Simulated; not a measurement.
# NiAs, r2SCAN: a self-consistent calculation at fixed positions

Program: an electronic-structure code (development build), plane waves with its own PAW datasets. The cell is a known structure type with other elements put in, at an estimated volume. It was generated, and needn't be a real material.

## Input

Lengths are in Å, energies in eV and positions fractional. Keys for the starting density, mixing and convergence are left out.

```yaml
crystal:
  lattice:
    - [0.0, 2.499107, 2.499107]
    - [2.499107, 0.0, 2.499107]
    - [2.499107, 2.499107, 0.0]
  atoms:
    - { symbol: Ni, position: [0.0, 0.0, 0.0] }
    - { symbol: As, position: [0.5, 0.5, 0.5] }
kpoints:
  mp_grid: { grid: [6, 6, 6], shift: [0.0, 0.0, 0.0] }
magnetization:
  spin_polarized: false
scf:
  occupations: { method: fermi_dirac, width: 0.0416 }
  lower_state_search: "off"
hamiltonian:
  pseudopotentials: { kind: paw }
  xc: r2scan
basis:
  ecutwfc: 500
```

## Result

- Free energy: -10709.8282 eV per cell, -5354.9141 eV per atom (its zero depends on the PAW datasets)
- Energy extrapolated to zero smearing: -10709.8210 eV per cell
- Valence electrons: 33
- k-points at the start of the run: 16
- Spin: not polarised

Electrons near each atom are the smooth valence density's integral over a sphere (radii in Å: Ni 1.38, As 1.40). The spheres may overlap, only waves up to 11 Å⁻¹ are summed, and the values aren't ionic charges.

| Atom | Electrons |
|---|---|
| Ni 1 | 17.70 |
| As 2 | 14.14 |

Long-wave Fourier components of the smooth valence density, as the integral over the cell of the density times exp(-iG·r), in electrons:

| h k l | d, Å | Re | Im |
|---|---|---|---|
| 0 0 1 | 2.886 | 3.59 | 0.00 |
| 0 1 0 | 2.886 | 3.59 | 0.00 |
| 1 0 0 | 2.886 | 3.59 | 0.00 |
| 1 1 1 | 2.886 | 3.59 | 0.00 |
| 0 1 1 | 2.499 | 21.1 | 0.00 |
| 1 0 1 | 2.499 | 21.1 | 0.00 |
| 1 1 0 | 2.499 | 21.1 | 0.00 |
| 0 1 -1 | 1.767 | 15.6 | 0.00 |
| 1 0 -1 | 1.767 | 15.6 | 0.00 |
| 1 1 2 | 1.767 | 15.6 | 0.00 |
| 1 2 1 | 1.767 | 15.6 | 0.00 |
| 1 -1 0 | 1.767 | 15.6 | 0.00 |
| 2 1 1 | 1.767 | 15.6 | 0.00 |
| 0 1 2 | 1.507 | 2.79 | 0.00 |

This state isn't known to be the ground state. Spin polarisation was switched off, and a magnetic state may lie much lower.
